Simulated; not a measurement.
# I2HfAu, a composed functional: a self-consistent calculation at fixed positions

Program: an electronic-structure code (development build), plane waves with its own PAW datasets. The cell is a known structure type with other elements put in, then strained and with its atoms displaced. It was generated, and needn't be a real material.

## Input

Lengths are in Å, energies in eV and positions fractional. Keys for the starting density, mixing and convergence are left out.

```yaml
crystal:
  lattice:
    - [4.462642, -0.003597, 0.000371]
    - [-0.005869, 7.2861, -0.012075]
    - [0.000311, -0.006204, 3.75982]
  atoms:
    - { symbol: I, position: [0.997037, 0.2358, 0.504711] }
    - { symbol: I, position: [0.998312, 0.76011, 0.483128] }
    - { symbol: Hf, position: [0.502332, 0.495325, 0.990674] }
    - { symbol: Au, position: [0.004884, 0.99249, 0.984469] }
kpoints:
  mp_grid: { grid: [4, 3, 5], shift: [0.5, 0.0, 0.0] }
magnetization:
  spin_polarized: false
scf:
  occupations: { method: fermi_dirac, width: 0.028 }
  lower_state_search: "off"
hamiltonian:
  pseudopotentials: { kind: paw }
  xc:
    exchange: { pbe: { weight: 1.0, kappa: 0.878, mu: 0.1737 } }
    correlation: pbesol
basis:
  ecutwfc: 420
```

## Result

- Free energy: -43724.2984 eV per cell, -10931.0746 eV per atom (its zero depends on the PAW datasets)
- Energy extrapolated to zero smearing: -43724.2930 eV per cell
- Valence electrons: 79
- k-points at the start of the run: 30
- Spin: not polarised

Electrons near each atom are the smooth valence density's integral over a sphere (radii in Å: I 1.40, Hf 1.40, Au 1.40). The spheres may overlap, only waves up to 11 Å⁻¹ are summed, and the values aren't ionic charges.

| Atom | Electrons |
|---|---|
| I 1 | 15.19 |
| I 2 | 15.23 |
| Hf 3 | 23.58 |
| Au 4 | 18.19 |

Long-wave Fourier components of the smooth valence density, as its integral over the cell times exp(-iG·r), in electrons:

| h k l | d, Å | Re | Im |
|---|---|---|---|
| 0 1 0 | 7.286 | -4.18 | 0.15 |
| 1 0 0 | 4.463 | 20.1 | 0.23 |
| 1 -1 0 | 3.808 | 35.2 | -1.95 |
| 1 1 0 | 3.803 | 35.5 | 0.57 |
| 0 0 1 | 3.760 | 9.52 | 1.58 |
| 0 2 0 | 3.643 | 9.80 | 1.82 |
| 0 1 -1 | 3.346 | -8.69 | -0.03 |
| 0 1 1 | 3.337 | -5.77 | 0.23 |
| 1 0 1 | 2.876 | -24.8 | -0.99 |
| 1 0 -1 | 2.875 | -24.8 | 0.24 |
| 1 -2 0 | 2.824 | -24.5 | 0.05 |
| 1 2 0 | 2.820 | -24.4 | -0.79 |
| 1 -1 1 | 2.678 | 23.8 | 0.34 |
| 1 1 -1 | 2.676 | 23.6 | -1.52 |

This state isn't known to be the ground state.
